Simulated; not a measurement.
# NaO2Rh, revPBE: a self-consistent calculation at fixed positions

Program: an electronic-structure code (development build), plane waves with its own PAW datasets. The cell is a slab in vacuum. It was generated, and needn't be a real material.

## Input

Lengths are in Å, energies in eV and positions fractional. Keys for the starting density, mixing and convergence are left out.

```yaml
crystal:
  lattice:
    - [5.515211, 0.0, 0.0]
    - [0.07937, 3.079163, 0.0]
    - [0.0, 0.0, 15.316081]
  atoms:
    - { symbol: Na, position: [0.944495, 0.904676, 0.046935] }
    - { symbol: O, position: [0.556167, 0.918887, 0.111479] }
    - { symbol: O, position: [0.201871, 0.321603, 0.109171] }
    - { symbol: Rh, position: [0.449756, 0.333404, 0.036339] }
kpoints:
  mp_grid: { grid: [3, 6, 1], shift: [0.0, 0.0, 0.0] }
magnetization:
  spin_polarized: false
scf:
  occupations: { method: fermi_dirac, width: 0.0107 }
  lower_state_search: "off"
hamiltonian:
  pseudopotentials: { kind: paw }
  xc: revpbe
basis:
  ecutwfc: 420
```

## Result

- Free energy: -9028.6876 eV per cell, -2257.1719 eV per atom (its zero depends on the PAW datasets)
- Energy extrapolated to zero smearing: -9028.6875 eV per cell
- Valence electrons: 38
- k-points at the start of the run: 10
- Spin: not polarised

Electrons near each atom are the smooth valence density's integral over a sphere (radii in Å: Na 1.40, O 0.95, Rh 1.40). The spheres may overlap, only waves up to 11 Å⁻¹ are summed, and the values aren't ionic charges.

| Atom | Electrons |
|---|---|
| Na 1 | 8.42 |
| O 2 | 5.56 |
| O 3 | 5.60 |
| Rh 4 | 16.83 |

Long-wave Fourier components of the smooth valence density, as its integral over the cell times exp(-iG·r), in electrons:

| h k l | d, Å | Re | Im |
|---|---|---|---|
| 0 0 1 | 15.316 | 33.7 | -14.0 |
| 0 0 2 | 7.658 | 22.9 | -22.9 |
| 1 0 0 | 5.513 | -9.97 | -5.31 |
| 1 0 1 | 5.188 | -11.2 | -1.29 |
| 1 0 -1 | 5.188 | -6.52 | -7.58 |
| 0 0 3 | 5.105 | 10.5 | -24.5 |
| 1 0 2 | 4.474 | -9.68 | 2.58 |
| 1 0 -2 | 4.474 | -2.59 | -7.21 |
| 0 0 4 | 3.829 | 1.05 | -20.2 |
| 1 0 3 | 3.746 | -6.32 | 4.65 |
| 1 0 -3 | 3.746 | -0.02 | -4.77 |
| 1 0 4 | 3.145 | -2.87 | 4.39 |
| 1 0 -4 | 3.145 | 0.35 | -1.83 |
| 0 1 0 | 3.079 | 2.20 | -7.38 |

This state isn't known to be the ground state.
